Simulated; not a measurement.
# Sn2Te2, r2SCAN: a self-consistent calculation at fixed positions

Program: an electronic-structure code (development build), plane waves with its own PAW datasets. The cell is a crystal's, with a point defect. It was generated, and needn't be a real material.

## Input

Lengths are in Å, energies in eV and positions fractional. Keys for the starting density, mixing and convergence are left out.

```yaml
crystal:
  lattice:
    - [-3.146012, 6.091179, 3.038727]
    - [3.055983, -0.047955, 3.044606]
    - [3.073808, 3.042377, -0.06578]
  atoms:
    - { symbol: Sn, position: [0.028528, 0.965802, 0.007343] }
    - { symbol: Te, position: [0.51029, 0.497395, 0.984652] }
    - { symbol: Sn, position: [0.259944, 0.775486, 0.526504] }
    - { symbol: Te, position: [0.764888, 0.243633, 0.540094] }
kpoints:
  mp_grid: { grid: [3, 5, 5], shift: [0.0, 0.5, 0.0] }
magnetization:
  spin_polarized: false
scf:
  occupations: { method: fermi_dirac }
  lower_state_search: "off"
hamiltonian:
  pseudopotentials: { kind: paw }
  xc: r2scan
basis:
  ecutwfc: 500
```

## Result

- Free energy: -26066.7686 eV per cell, -6516.6921 eV per atom (its zero depends on the PAW datasets)
- Energy extrapolated to zero smearing: -26066.7522 eV per cell
- Valence electrons: 60
- k-points at the start of the run: 38
- Spin: not polarised

Electrons near each atom are the smooth valence density's integral over a sphere (radii in Å: Sn 1.40, Te 1.40). The spheres may overlap, only waves up to 11 Å⁻¹ are summed, and the values aren't ionic charges.

| Atom | Electrons |
|---|---|
| Sn 1 | 12.19 |
| Te 2 | 14.08 |
| Sn 3 | 12.22 |
| Te 4 | 14.06 |

Long-wave Fourier components of the smooth valence density, as its integral over the cell times exp(-iG·r), in electrons:

| h k l | d, Å | Re | Im |
|---|---|---|---|
| 1 0 0 | 7.112 | -1.45 | 0.52 |
| 0 1 0 | 3.713 | 0.26 | 0.26 |
| 1 0 1 | 3.711 | -3.26 | -3.54 |
| 0 1 1 | 3.681 | -2.27 | 2.08 |
| 0 0 1 | 3.588 | 0.40 | 4.81 |
| 1 -1 0 | 3.561 | -0.61 | -3.89 |
| 2 0 0 | 3.556 | -0.44 | -1.48 |
| 1 1 1 | 3.487 | 1.14 | 7.00 |
| 1 -1 -1 | 3.087 | 34.8 | -1.22 |
| 1 1 0 | 3.075 | 35.5 | -2.52 |
| 2 0 1 | 3.055 | 33.6 | -9.97 |
| 1 0 -1 | 2.860 | -0.58 | -0.75 |
| 2 -1 0 | 2.832 | -4.64 | -3.87 |
| 2 1 1 | 2.772 | -1.36 | -2.50 |

This state isn't known to be the ground state.
